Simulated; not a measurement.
# CsBr, a composed functional: a self-consistent calculation at fixed positions

Program: an electronic-structure code (development build), plane waves with its own PAW datasets. The cell is a known structure type with other elements put in, at an estimated volume. It was generated, and needn't be a real material.

## Input

Lengths are in Å, energies in eV and positions fractional. Keys for the starting density, mixing and convergence are left out.

```yaml
crystal:
  lattice:
    - [0.0, 3.368065, 3.368065]
    - [3.368065, 0.0, 3.368065]
    - [3.368065, 3.368065, 0.0]
  atoms:
    - { symbol: Cs, position: [0.0, 0.0, 0.0] }
    - { symbol: Br, position: [0.5, 0.5, 0.5] }
kpoints:
  mp_grid: { grid: [5, 5, 5], shift: [0.0, 0.0, 0.0] }
magnetization:
  spin_polarized: false
scf:
  occupations: { method: gaussian, width: 0.0286 }
  lower_state_search: "off"
hamiltonian:
  pseudopotentials: { kind: paw }
  xc: { exchange: r2scan, correlation: pbesol }
basis:
  ecutwfc: 500
```

## Result

- Free energy: -8498.9606 eV per cell, -4249.4803 eV per atom (its zero depends on the PAW datasets)
- Energy extrapolated to zero smearing: -8498.9606 eV per cell
- Valence electrons: 16
- k-points at the start of the run: 10
- Spin: not polarised

Electrons near each atom are the smooth valence density's integral over a sphere (radii in Å: Cs 1.40, Br 1.40). The spheres may overlap, only waves up to 11 Å⁻¹ are summed, and the values aren't ionic charges.

| Atom | Electrons |
|---|---|
| Cs 1 | 6.74 |
| Br 2 | 6.20 |

Long-wave Fourier components of the smooth valence density, as its integral over the cell times exp(-iG·r), in electrons:

| h k l | d, Å | Re | Im |
|---|---|---|---|
| 0 1 0 | 3.889 | 0.25 | 0.00 |
| 1 0 0 | 3.889 | 0.25 | 0.00 |
| 0 0 1 | 3.889 | 0.25 | 0.00 |
| 1 1 1 | 3.889 | 0.25 | 0.00 |
| 0 1 1 | 3.368 | 7.30 | 0.00 |
| 1 0 1 | 3.368 | 7.30 | 0.00 |
| 1 1 0 | 3.368 | 7.30 | 0.00 |
| 1 -1 0 | 2.382 | 3.15 | 0.00 |
| 0 1 -1 | 2.382 | 3.15 | 0.00 |
| 1 0 -1 | 2.382 | 3.15 | 0.00 |
| 1 2 1 | 2.382 | 3.15 | 0.00 |
| 2 1 1 | 2.382 | 3.15 | 0.00 |
| 1 1 2 | 2.382 | 3.15 | 0.00 |
| 0 2 1 | 2.031 | -0.11 | 0.00 |

This state isn't known to be the ground state.
